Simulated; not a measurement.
# MgPbF6Y2Pt4, a composed functional: a self-consistent calculation at fixed positions

Program: an electronic-structure code (development build), plane waves with its own PAW datasets. The cell is a stack of two films. It was generated, and needn't be a real material.

## Input

Lengths are in Å, energies in eV and positions fractional. Keys for the starting density, mixing and convergence are left out.

```yaml
crystal:
  lattice:
    - [5.308521, -0.00241, 0.01004]
    - [2.652094, 4.791626, 0.012977]
    - [0.017722, 0.015628, 9.408431]
  atoms:
    - { symbol: Mg, position: [0.579689, 0.090564, 0.131169] }
    - { symbol: Pb, position: [0.875466, 0.454303, 0.367431] }
    - { symbol: F, position: [0.577348, 0.777603, 0.261783] }
    - { symbol: F, position: [0.928057, 0.892692, 0.09195] }
    - { symbol: F, position: [0.092568, 0.626052, 0.431069] }
    - { symbol: F, position: [0.524457, 0.381284, 0.024553] }
    - { symbol: F, position: [0.070668, 0.370084, 0.190538] }
    - { symbol: F, position: [0.671409, 0.194088, 0.316136] }
    - { symbol: "Y", position: [0.130367, 0.367054, 0.787924] }
    - { symbol: "Y", position: [0.528031, 0.67339, 0.916644] }
    - { symbol: Pt, position: [0.654246, 0.878744, 0.648925] }
    - { symbol: Pt, position: [0.698111, 0.359934, 0.60929] }
    - { symbol: Pt, position: [0.164931, 0.857307, 0.622568] }
    - { symbol: Pt, position: [0.839814, 0.074932, 0.846352] }
kpoints:
  mp_grid: { grid: [4, 4, 2], shift: [0.0, 0.5, 0.5] }
magnetization:
  spin_polarized: false
scf:
  occupations: { method: fermi_dirac }
  lower_state_search: "off"
hamiltonian:
  pseudopotentials: { kind: paw }
  xc: { exchange: r2scan, correlation: pbesol }
total_charge: -2
basis:
  ecutwfc: 500
```

## Result

- Free energy: -76648.0179 eV per cell, -5474.8584 eV per atom (its zero depends on the PAW datasets)
- Energy extrapolated to zero smearing: -76647.9439 eV per cell
- Valence electrons: 162
- k-points at the start of the run: 16
- Spin: not polarised

Electrons near each atom are the smooth valence density's integral over a sphere (radii in Å: Mg 1.40, Pb 1.40, F 0.96, Y 1.40, Pt 1.40). The spheres may overlap, only waves up to 11 Å⁻¹ are summed, and the values aren't ionic charges.

| Atom | Electrons |
|---|---|
| Mg 1 | 10.79 |
| Pb 2 | 12.78 |
| F 3 | 6.84 |
| F 4 | 6.84 |
| F 5 | 6.86 |
| F 6 | 6.94 |
| F 7 | 6.85 |
| F 8 | 6.80 |
| Y 9 | 9.00 |
| Y 10 | 9.26 |
| Pt 11 | 17.23 |
| Pt 12 | 17.24 |
| Pt 13 | 17.16 |
| Pt 14 | 17.26 |

Long-wave Fourier components of the smooth valence density, as its integral over the cell times exp(-iG·r), in electrons:

| h k l | d, Å | Re | Im |
|---|---|---|---|
| 0 0 1 | 9.408 | -11.7 | 21.5 |
| 0 1 0 | 4.793 | 6.64 | -2.95 |
| 0 0 2 | 4.704 | -13.5 | -18.3 |
| 1 0 0 | 4.646 | 2.06 | 38.6 |
| 1 1 0 | 4.642 | 13.2 | 6.85 |
| 0 1 1 | 4.276 | 3.22 | 4.87 |
| 0 1 -1 | 4.265 | 16.7 | -25.4 |
| 1 1 1 | 4.171 | 3.04 | 32.9 |
| 1 0 1 | 4.168 | -10.2 | 0.81 |
| 1 0 -1 | 4.163 | -8.54 | -2.66 |
| 1 1 -1 | 4.155 | -1.95 | -8.09 |
| 0 1 2 | 3.363 | -0.91 | -11.9 |
| 0 1 -2 | 3.352 | -18.0 | 24.4 |
| 1 1 2 | 3.312 | 25.4 | 3.48 |

This state isn't known to be the ground state.
